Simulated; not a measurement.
# Ba2MnUO6, PBE +U: a self-consistent calculation at fixed positions

Program: an electronic-structure code (development build), plane waves with its own PAW datasets. The cell matches entry 1001128 of the Crystallography Open Database, at 1.022 times its volume per atom.

## Input

Lengths are in Å, energies in eV and positions fractional. Keys for the starting density, mixing and convergence are left out.

```yaml
crystal:
  lattice:
    - [0.0, 4.26606, 4.26606]
    - [4.26606, 0.0, 4.26606]
    - [4.26606, 4.26606, 0.0]
  atoms:
    - { symbol: Ba, position: [0.25, 0.25, 0.25] }
    - { symbol: Ba, position: [0.75, 0.75, 0.75] }
    - { symbol: Mn, position: [0.5, 0.5, 0.5] }
    - { symbol: U, position: [0.0, 0.0, 0.0] }
    - { symbol: O, position: [0.75, 0.25, 0.25] }
    - { symbol: O, position: [0.25, 0.75, 0.25] }
    - { symbol: O, position: [0.25, 0.75, 0.75] }
    - { symbol: O, position: [0.75, 0.25, 0.75] }
    - { symbol: O, position: [0.25, 0.25, 0.75] }
    - { symbol: O, position: [0.75, 0.75, 0.25] }
kpoints:
  mp_grid: { grid: [4, 4, 4], shift: [0.0, 0.0, 0.0] }
magnetization:
  spin_polarized: true
scf:
  occupations: { method: cold, width: 0.011 }
hamiltonian:
  pseudopotentials: { kind: paw }
  xc: pbe
  hubbard:
    projectors: all-electron-ortho-atomic
    sites:
      - { species: Mn, l: d, u_eff: 5.23 }
      - { species: U, l: f, u_eff: 2.16 }
      - { species: O, l: p, u_eff: 0.0 }
    v: [{ species: [Mn, O], l: [d, p], v: 0.27, r_cut: 2.56 }]
basis:
  ecutwfc: 420
```

## Result

- Free energy: -33302.7781 eV per cell, -3330.2778 eV per atom (its zero depends on the PAW datasets)
- Energy extrapolated to zero smearing: -33302.7781 eV per cell
- Valence electrons: 85
- k-points at the start of the run: 36 (the crystal's symmetry wasn't imposed)
- Spin: collinear
- Total spin moment of the cell: about -5.0 μB

Electrons near each atom are the smooth valence density's integral over a sphere (radii in Å: Ba 1.40, Mn 1.40, U 1.40, O 0.95). The spheres may overlap, only waves up to 11 Å⁻¹ are summed, and the values aren't ionic charges. The spin moments are the program's own, from other spheres that don't overlap.

| Atom | Electrons | Spin moment, μB |
|---|---|---|
| Ba 1 | 7.35 | 0.00 |
| Ba 2 | 7.35 | 0.00 |
| Mn 3 | 14.29 | -4.13 |
| U 4 | 11.34 | -0.27 |
| O 5 | 5.67 | 0.01 |
| O 6 | 5.67 | 0.01 |
| O 7 | 5.67 | 0.01 |
| O 8 | 5.67 | 0.01 |
| O 9 | 5.67 | 0.01 |
| O 10 | 5.67 | 0.01 |

Long-wave Fourier components of the smooth valence density, as the integral over the cell of the density times exp(-iG·r), in electrons:

| h k l | d, Å | Re | Im |
|---|---|---|---|
| 0 0 1 | 4.926 | -3.27 | 0.00 |
| 0 1 0 | 4.926 | -3.27 | 0.00 |
| 1 0 0 | 4.926 | -3.27 | 0.00 |
| 1 1 1 | 4.926 | -3.27 | 0.00 |
| 0 1 1 | 4.266 | 19.9 | 0.00 |
| 1 0 1 | 4.266 | 19.9 | 0.00 |
| 1 1 0 | 4.266 | 19.9 | 0.00 |
| 0 1 -1 | 3.017 | 13.5 | 0.00 |
| 1 0 -1 | 3.017 | 13.5 | 0.00 |
| 1 1 2 | 3.017 | 13.5 | 0.00 |
| 1 -1 0 | 3.017 | 13.5 | 0.00 |
| 1 2 1 | 3.017 | 13.5 | 0.00 |
| 2 1 1 | 3.017 | 13.5 | 0.00 |
| 0 1 2 | 2.572 | -5.40 | 0.00 |

This state isn't known to be the ground state. An open f shell has many self-consistent states, and a run often ends in a higher one.
